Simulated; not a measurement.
# Pt6Pb2, r2SCAN: a self-consistent calculation at fixed positions

Program: an electronic-structure code (development build), plane waves with its own PAW datasets. The cell is strained, with displaced atoms. It was generated, and needn't be a real material.

## Input

Lengths are in Å, energies in eV and positions fractional. Keys for the starting density, mixing and convergence are left out.

```yaml
crystal:
  lattice:
    - [4.058499, -0.078251, -4.061329]
    - [0.032957, 4.09389, 0.111208]
    - [4.199874, 0.144164, 4.202704]
  atoms:
    - { symbol: Pt, position: [0.27091, 0.515913, 0.726355] }
    - { symbol: Pt, position: [0.780854, 0.565163, 0.280715] }
    - { symbol: Pt, position: [0.021627, 0.012032, 0.477487] }
    - { symbol: Pt, position: [0.492591, 0.00309, 0.02905] }
    - { symbol: Pt, position: [0.237964, 0.443711, 0.270729] }
    - { symbol: Pt, position: [0.804665, 0.503124, 0.703266] }
    - { symbol: Pb, position: [0.976794, 0.976964, 0.046913] }
    - { symbol: Pb, position: [0.458958, 0.000952, 0.515649] }
kpoints:
  mp_grid: { grid: [3, 5, 3], shift: [0.5, 0.5, 0.0] }
magnetization:
  spin_polarized: false
scf:
  occupations: { method: fermi_dirac }
  lower_state_search: "off"
hamiltonian:
  pseudopotentials: { kind: paw }
  xc: r2scan
basis:
  ecutwfc: 500
```

## Result

- Free energy: -99059.8270 eV per cell, -12382.4784 eV per atom (its zero depends on the PAW datasets)
- Energy extrapolated to zero smearing: -99059.7820 eV per cell
- Valence electrons: 136
- k-points at the start of the run: 23
- Spin: not polarised

Electrons near each atom are the smooth valence density's integral over a sphere (radii in Å: Pt 1.40, Pb 1.40). The spheres may overlap, only waves up to 11 Å⁻¹ are summed, and the values aren't ionic charges.

| Atom | Electrons |
|---|---|
| Pt 1 | 17.09 |
| Pt 2 | 17.31 |
| Pt 3 | 17.43 |
| Pt 4 | 16.91 |
| Pt 5 | 17.27 |
| Pt 6 | 17.04 |
| Pb 7 | 12.34 |
| Pb 8 | 12.35 |

Long-wave Fourier components of the smooth valence density, as its integral over the cell times exp(-iG·r), in electrons:

| h k l | d, Å | Re | Im |
|---|---|---|---|
| 0 0 1 | 5.936 | -12.4 | -7.69 |
| 1 0 0 | 5.740 | 7.46 | -5.11 |
| 1 0 1 | 4.127 | -9.01 | -1.60 |
| 1 0 -1 | 4.126 | -11.0 | 6.65 |
| 0 1 0 | 4.089 | -5.98 | 2.39 |
| 0 1 1 | 3.447 | 7.84 | -5.66 |
| 1 -1 0 | 3.374 | 2.76 | -3.24 |
| 0 1 -1 | 3.293 | 8.87 | 7.89 |
| 1 1 0 | 3.288 | -13.4 | -1.02 |
| 1 -1 -1 | 2.986 | -6.00 | 14.6 |
| 0 0 2 | 2.968 | -5.90 | -8.75 |
| 1 1 1 | 2.926 | -3.91 | 14.4 |
| 1 -1 1 | 2.884 | -7.77 | -6.52 |
| 2 0 0 | 2.870 | -4.63 | 15.5 |

This state isn't known to be the ground state.
